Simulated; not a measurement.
# Ca4Cu2O6, PBE +U: a self-consistent calculation at fixed positions

Program: an electronic-structure code (development build), plane waves with its own PAW datasets. The cell is strained, with displaced atoms. It was generated, and needn't be a real material.

## Input

Lengths are in Å, energies in eV and positions fractional. Keys for the starting density, mixing and convergence are left out.

```yaml
crystal:
  lattice:
    - [0.011586, -0.00873, 6.430126]
    - [-0.010752, -3.73862, 0.005062]
    - [6.060717, 1.888904, -1.599185]
  atoms:
    - { symbol: Ca, position: [0.304648, 0.112527, 0.311463], spin: 0.0 }
    - { symbol: Ca, position: [0.813041, 0.155625, 0.299909], spin: 0.0 }
    - { symbol: Ca, position: [0.179634, 0.833415, 0.703659], spin: 0.0 }
    - { symbol: Ca, position: [0.684491, 0.864747, 0.693954], spin: 0.0 }
    - { symbol: Cu, position: [0.001446, 0.498951, 0.991058], spin: 1.0 }
    - { symbol: Cu, position: [0.478199, 0.50996, 0.990694], spin: 1.0 }
    - { symbol: O, position: [0.431098, 0.333074, 0.683988], spin: 0.0 }
    - { symbol: O, position: [0.905046, 0.35089, 0.683593], spin: 0.0 }
    - { symbol: O, position: [0.087154, 0.629099, 0.303677], spin: 0.0 }
    - { symbol: O, position: [0.562863, 0.659632, 0.324486], spin: 0.0 }
    - { symbol: O, position: [0.005045, 0.994664, 0.998406], spin: 0.0 }
    - { symbol: O, position: [0.503061, 0.034966, 0.9806], spin: 0.0 }
kpoints:
  mp_grid: { grid: [3, 5, 3], shift: [0.0, 0.0, 0.0] }
magnetization:
  spin_polarized: true
scf:
  occupations: { method: fermi_dirac, width: 0.1361 }
hamiltonian:
  pseudopotentials: { kind: paw }
  xc: pbe
  hubbard:
    projectors: all-electron-ortho-atomic
    sites: [{ species: Cu, l: d, u_eff: 5.38 }]
basis:
  ecutwfc: 420
```

## Result

- Free energy: -23930.1638 eV per cell, -1994.1803 eV per atom (its zero depends on the PAW datasets)
- Energy extrapolated to zero smearing: -23930.1102 eV per cell
- Valence electrons: 114
- k-points at the start of the run: 23
- Spin: collinear
- Total spin moment of the cell: about 0.4 μB

Electrons near each atom are the smooth valence density's integral over a sphere (radii in Å: Ca 1.40, Cu 1.40, O 0.95). The spheres may overlap, only waves up to 11 Å⁻¹ are summed, and the values aren't ionic charges. The spin moments are the program's own, from other spheres that don't overlap.

| Atom | Electrons | Spin moment, μB |
|---|---|---|
| Ca 1 | 8.73 | 0.00 |
| Ca 2 | 8.61 | 0.00 |
| Ca 3 | 8.64 | 0.00 |
| Ca 4 | 8.76 | 0.00 |
| Cu 5 | 19.73 | 0.10 |
| Cu 6 | 19.60 | 0.14 |
| O 7 | 5.68 | 0.02 |
| O 8 | 5.70 | 0.01 |
| O 9 | 5.68 | 0.01 |
| O 10 | 5.66 | 0.02 |
| O 11 | 5.74 | 0.03 |
| O 12 | 5.74 | 0.04 |

Long-wave Fourier components of the smooth valence density, as its integral over the cell times exp(-iG·r), in electrons:

| h k l | d, Å | Re | Im |
|---|---|---|---|
| 1 0 0 | 6.221 | -0.10 | -2.66 |
| 0 0 1 | 6.058 | 26.3 | 2.88 |
| 1 0 -1 | 5.022 | 2.70 | -1.67 |
| 1 0 1 | 3.877 | -0.06 | -3.65 |
| 0 1 -1 | 3.578 | -17.9 | 1.53 |
| 0 1 0 | 3.567 | -16.7 | 0.36 |
| 1 1 -1 | 3.209 | 3.29 | 3.59 |
| 1 -1 0 | 3.197 | -3.50 | 2.21 |
| 2 0 0 | 3.110 | 31.9 | 2.73 |
| 2 0 -1 | 3.105 | 37.8 | 0.55 |
| 1 0 -2 | 3.043 | -2.77 | -0.21 |
| 0 0 2 | 3.029 | 7.51 | 4.80 |
| 1 -1 1 | 3.005 | 1.50 | 1.76 |
| 1 1 0 | 3.001 | 1.01 | 1.70 |

This state isn't known to be the ground state.
